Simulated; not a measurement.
# Y2O2I2, PBE: a self-consistent calculation at fixed positions

Program: an electronic-structure code (development build), plane waves with its own PAW datasets. The cell is a known structure type with other elements put in, then strained and with its atoms displaced. It was generated, and needn't be a real material.

## Input

Lengths are in Å, energies in eV and positions fractional. Keys for the starting density, mixing and convergence are left out.

```yaml
crystal:
  lattice:
    - [4.071116, -0.037437, -0.000211]
    - [-0.037437, 4.127953, -0.031665]
    - [-0.000478, -0.071831, 9.237616]
  atoms:
    - { symbol: "Y", position: [0.993488, 0.508544, 0.127901] }
    - { symbol: "Y", position: [0.486547, 0.00309, 0.861757] }
    - { symbol: O, position: [0.009435, 0.007591, 0.007474] }
    - { symbol: O, position: [0.508771, 0.49312, 0.995669] }
    - { symbol: I, position: [0.004205, 0.510258, 0.668115] }
    - { symbol: I, position: [0.481427, 0.99927, 0.337407] }
kpoints:
  mp_grid: { grid: [5, 4, 2], shift: [0.5, 0.5, 0.0] }
magnetization:
  spin_polarized: false
scf:
  occupations: { method: fermi_dirac }
  lower_state_search: "off"
hamiltonian:
  pseudopotentials: { kind: paw }
  xc: pbe
basis:
  ecutwfc: 420
```

## Result

- Free energy: -23868.6316 eV per cell, -3978.1053 eV per atom (its zero depends on the PAW datasets)
- Energy extrapolated to zero smearing: -23868.6316 eV per cell
- Valence electrons: 68
- k-points at the start of the run: 20
- Spin: not polarised

Electrons near each atom are the smooth valence density's integral over a sphere (radii in Å: Y 1.40, O 0.95, I 1.40). The spheres may overlap, only waves up to 11 Å⁻¹ are summed, and the values aren't ionic charges.

| Atom | Electrons |
|---|---|
| Y 1 | 8.75 |
| Y 2 | 8.70 |
| O 3 | 5.64 |
| O 4 | 5.64 |
| I 5 | 15.12 |
| I 6 | 15.11 |

Long-wave Fourier components of the smooth valence density, as the integral over the cell of the density times exp(-iG·r), in electrons:

| h k l | d, Å | Re | Im |
|---|---|---|---|
| 0 0 1 | 9.237 | 8.82 | 0.56 |
| 0 0 2 | 4.618 | -3.46 | 0.17 |
| 0 1 0 | 4.127 | 0.04 | 0.65 |
| 1 0 0 | 4.071 | 0.09 | -2.14 |
| 0 1 -1 | 3.790 | -0.40 | 10.9 |
| 0 1 1 | 3.747 | -0.98 | -12.3 |
| 1 0 -1 | 3.725 | 0.98 | -10.0 |
| 1 0 1 | 3.724 | 0.31 | 11.4 |
| 0 1 -2 | 3.101 | -1.01 | -29.0 |
| 0 0 3 | 3.079 | 21.2 | -2.22 |
| 1 0 -2 | 3.054 | -1.43 | 29.9 |
| 0 1 2 | 3.054 | 0.81 | 27.0 |
| 1 0 2 | 3.053 | 1.46 | -28.4 |
| 1 -1 0 | 2.925 | -20.7 | -2.98 |

This state isn't known to be the ground state.
